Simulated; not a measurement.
# Ag2Se6Ta2, HSE06: a self-consistent calculation at fixed positions

Program: an electronic-structure code (development build), plane waves with its own PAW datasets. The cell is a known structure type with other elements put in, then strained and with its atoms displaced. It was generated, and needn't be a real material.

## Input

Lengths are in Å, energies in eV and positions fractional. Keys for the starting density, mixing and convergence are left out.

```yaml
crystal:
  lattice:
    - [3.454318, 0.033466, 0.029517]
    - [1.657456, -7.284844, 0.086257]
    - [-0.067757, 0.078802, -8.230289]
  atoms:
    - { symbol: Ag, position: [0.985034, 0.035356, 0.74144] }
    - { symbol: Ag, position: [0.962049, 0.008987, 0.250608] }
    - { symbol: Se, position: [0.935604, 0.208147, 0.037099] }
    - { symbol: Se, position: [0.111122, 0.788087, 0.499511] }
    - { symbol: Se, position: [0.676683, 0.638355, 0.827696] }
    - { symbol: Se, position: [0.325339, 0.357716, 0.327332] }
    - { symbol: Ta, position: [0.289627, 0.441645, 0.008821] }
    - { symbol: Ta, position: [0.769005, 0.515126, 0.502811] }
    - { symbol: Se, position: [0.676802, 0.676395, 0.181119] }
    - { symbol: Se, position: [0.362049, 0.349281, 0.694763] }
kpoints:
  mp_grid: { grid: [3, 2, 1], shift: [0, 0, 0] }
magnetization:
  spin_polarized: false
scf:
  occupations: { method: fermi_dirac }
hamiltonian:
  pseudopotentials: { kind: paw }
  xc: hse06
basis:
  ecutwfc: 420
```

## Result

The hybrid ran on the mesh above. Its free energy and density were then corrected to a 5×3×3 mesh, by adding the change that a PBE run showed between the two meshes.

- Free energy: -67880.6670 eV per cell, -6788.0667 eV per atom (its zero depends on the PAW datasets)
- Valence electrons: 160
- k-points at the start of the run: 4
- Spin: not polarised

Electrons near each atom are the smooth valence density's integral over a sphere (radii in Å: Ag 1.40, Se 1.40, Ta 1.40). The spheres may overlap, only waves up to 11 Å⁻¹ are summed, and the values aren't ionic charges.

| Atom | Electrons |
|---|---|
| Ag 1 | 17.95 |
| Ag 2 | 18.14 |
| Se 3 | 15.54 |
| Se 4 | 15.18 |
| Se 5 | 15.07 |
| Se 6 | 15.32 |
| Ta 7 | 11.27 |
| Ta 8 | 11.20 |
| Se 9 | 15.03 |
| Se 10 | 15.23 |

Long-wave Fourier components of the smooth valence density, as its integral over the cell times exp(-iG·r), in electrons:

| h k l | d, Å | Re | Im |
|---|---|---|---|
| 0 0 1 | 8.228 | -0.22 | -3.50 |
| 0 1 0 | 7.300 | -13.9 | -6.69 |
| 0 1 -1 | 5.514 | -2.44 | -8.88 |
| 0 1 1 | 5.408 | 2.30 | -15.0 |
| 0 0 2 | 4.114 | -21.1 | -5.21 |
| 0 2 0 | 3.650 | 3.45 | -2.76 |
| 0 1 -2 | 3.615 | -15.9 | 9.68 |
| 0 1 2 | 3.554 | -23.2 | -1.94 |
| 1 0 0 | 3.376 | 22.4 | 3.34 |
| 0 2 -1 | 3.361 | -7.93 | -27.1 |
| 1 1 0 | 3.346 | 21.8 | 0.58 |
| 0 2 1 | 3.312 | 1.31 | -18.3 |
| 1 0 -1 | 3.136 | -3.12 | 18.7 |
| 1 1 -1 | 3.123 | -6.48 | -20.9 |

This state isn't known to be the ground state.
